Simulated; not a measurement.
# Sn6Hf10, a composed functional: a self-consistent calculation at fixed positions

Program: an electronic-structure code (development build), plane waves with its own PAW datasets. The cell is a slab in vacuum. It was generated, and needn't be a real material.

## Input

Lengths are in Å, energies in eV and positions fractional. Keys for the starting density, mixing and convergence are left out.

```yaml
crystal:
  lattice:
    - [10.118868, 0.0, 0.0]
    - [-3.451137, -7.597311, 0.0]
    - [0.0, 0.0, 21.08816765]
  atoms:
    - { symbol: Sn, position: [0.681967, 0.448248, 0.57230868] }
    - { symbol: Sn, position: [0.256859, 0.425856, 0.59693037] }
    - { symbol: Sn, position: [0.455114, 0.921222, 0.48710255] }
    - { symbol: Sn, position: [0.872846, 0.325469, 0.45451429] }
    - { symbol: Sn, position: [0.315023, 0.349731, 0.44079822] }
    - { symbol: Sn, position: [0.105252, 0.859255, 0.55277994] }
    - { symbol: Hf, position: [0.571085, 0.281355, 0.44741409] }
    - { symbol: Hf, position: [0.183862, 0.577944, 0.48045584] }
    - { symbol: Hf, position: [0.982787, 0.489521, 0.58817338] }
    - { symbol: Hf, position: [0.390263, 0.19681, 0.55650038] }
    - { symbol: Hf, position: [0.678348, 0.08446, 0.56451132] }
    - { symbol: Hf, position: [0.024517, 0.131433, 0.51400223] }
    - { symbol: Hf, position: [0.20208, 0.964206, 0.40306963] }
    - { symbol: Hf, position: [0.876372, 0.712996, 0.46195141] }
    - { symbol: Hf, position: [0.547703, 0.642853, 0.51942984] }
    - { symbol: Hf, position: [0.722602, 0.001698, 0.41655783] }
kpoints:
  mp_grid: { grid: [2, 3, 1], shift: [0.5, 0.5, 0.0] }
magnetization:
  spin_polarized: false
scf:
  occupations: { method: fermi_dirac }
  lower_state_search: "off"
hamiltonian:
  pseudopotentials: { kind: paw }
  xc: { exchange: { pbe: 0.49, b88: 0.51 }, correlation: lyp }
efield:
  axis: 3
  dipole_correction: true
  amplitude: 0.247
basis:
  ecutwfc: 420
```

## Result

- Free energy: -193450.8890 eV per cell, -12090.6806 eV per atom (its zero depends on the PAW datasets)
- Energy extrapolated to zero smearing: -193450.5050 eV per cell
- Valence electrons: 344
- k-points at the start of the run: 3
- Spin: not polarised

Electrons near each atom are the smooth valence density's integral over a sphere (radii in Å: Sn 1.40, Hf 1.40). The spheres may overlap, only waves up to 11 Å⁻¹ are summed, and the values aren't ionic charges.

| Atom | Electrons |
|---|---|
| Sn 1 | 12.52 |
| Sn 2 | 12.34 |
| Sn 3 | 12.60 |
| Sn 4 | 12.55 |
| Sn 5 | 12.46 |
| Sn 6 | 12.46 |
| Hf 7 | 23.99 |
| Hf 8 | 23.90 |
| Hf 9 | 23.87 |
| Hf 10 | 23.98 |
| Hf 11 | 23.87 |
| Hf 12 | 23.80 |
| Hf 13 | 23.67 |
| Hf 14 | 23.74 |
| Hf 15 | 23.84 |
| Hf 16 | 23.89 |

Long-wave Fourier components of the smooth valence density, as its integral over the cell times exp(-iG·r), in electrons:

| h k l | d, Å | Re | Im |
|---|---|---|---|
| 0 0 1 | 21.088 | -316 | 1.12 |
| 0 0 2 | 10.544 | 241 | -1.81 |
| 1 0 0 | 9.213 | -0.34 | 3.25 |
| 1 0 1 | 8.442 | 2.94 | -2.11 |
| 1 0 -1 | 8.442 | 0.72 | -6.17 |
| 1 -1 0 | 7.605 | -16.0 | -16.2 |
| 0 1 0 | 7.597 | 4.37 | -34.7 |
| 1 -1 1 | 7.154 | 6.06 | 6.40 |
| 1 -1 -1 | 7.154 | 19.4 | 20.0 |
| 0 1 1 | 7.148 | 7.68 | 2.75 |
| 0 1 -1 | 7.148 | -12.9 | 57.6 |
| 0 0 3 | 7.029 | -142 | 1.63 |
| 1 0 2 | 6.938 | -8.00 | 3.35 |
| 1 0 -2 | 6.938 | -2.56 | 7.99 |

This state isn't known to be the ground state.
